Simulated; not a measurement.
# Ag2F2Ba2, a composed functional: a self-consistent calculation at fixed positions

Program: an electronic-structure code (development build), plane waves with its own PAW datasets. The cell is a known structure type with other elements put in, at an estimated volume. It was generated, and needn't be a real material.

## Input

Lengths are in Å, energies in eV and positions fractional. Keys for the starting density, mixing and convergence are left out.

```yaml
crystal:
  lattice:
    - [2.271817, 3.934897, 0.0]
    - [-2.271817, 3.934897, 0.0]
    - [0.0, 0.0, 8.62041]
  atoms:
    - { symbol: Ag, position: [0.0, 0.0, 0.0] }
    - { symbol: Ag, position: [0.0, 0.0, 0.5] }
    - { symbol: F, position: [0.3333, 0.3334, 0.75] }
    - { symbol: F, position: [0.6666, 0.6667, 0.25] }
    - { symbol: Ba, position: [0.3333, 0.3334, 0.25] }
    - { symbol: Ba, position: [0.6666, 0.6667, 0.75] }
kpoints:
  mp_grid: { grid: [3, 3, 1], shift: [0, 0, 0] }
magnetization:
  spin_polarized: false
scf:
  occupations: { method: cold, width: 0.0559 }
hamiltonian:
  pseudopotentials: { kind: paw }
  xc: { exchange: pbesol, correlation: pbesol, exx: { coeff: 0.311 } }
basis:
  ecutwfc: 420
```

## Result

The hybrid ran on the mesh above. Its free energy and density were then corrected to a 5×5×2 mesh, by adding the change that a PBEsol run showed between the two meshes.

- Free energy: -28505.5132 eV per cell, -4750.9189 eV per atom (its zero depends on the PAW datasets)
- Valence electrons: 72
- k-points at the start of the run: 4
- Spin: not polarised

Electrons near each atom are the smooth valence density's integral over a sphere (radii in Å: Ag 1.40, F 0.96, Ba 1.40). The spheres may overlap, only waves up to 11 Å⁻¹ are summed, and the values aren't ionic charges.

| Atom | Electrons |
|---|---|
| Ag 1 | 18.07 |
| Ag 2 | 18.07 |
| F 3 | 6.72 |
| F 4 | 6.72 |
| Ba 5 | 7.33 |
| Ba 6 | 7.33 |

Long-wave Fourier components of the smooth valence density, as its integral over the cell times exp(-iG·r), in electrons:

| h k l | d, Å | Re | Im |
|---|---|---|---|
| 0 0 2 | 4.310 | 7.03 | 0.00 |
| 0 1 0 | 3.935 | 18.5 | 0.00 |
| 1 0 0 | 3.935 | 18.5 | 0.00 |
| 1 1 0 | 3.935 | 18.5 | 0.00 |
| 0 1 1 | 3.580 | 2.65 | 0.00 |
| 0 1 -1 | 3.580 | -2.65 | 0.00 |
| 1 0 1 | 3.580 | 2.65 | 0.00 |
| 1 0 -1 | 3.580 | -2.65 | 0.00 |
| 1 1 1 | 3.580 | -2.65 | 0.00 |
| 1 1 -1 | 3.580 | 2.65 | 0.00 |
| 0 1 2 | 2.906 | 33.5 | 0.00 |
| 0 1 -2 | 2.906 | 33.5 | 0.00 |
| 1 0 2 | 2.906 | 33.5 | 0.00 |
| 1 0 -2 | 2.906 | 33.5 | 0.00 |

This state isn't known to be the ground state.
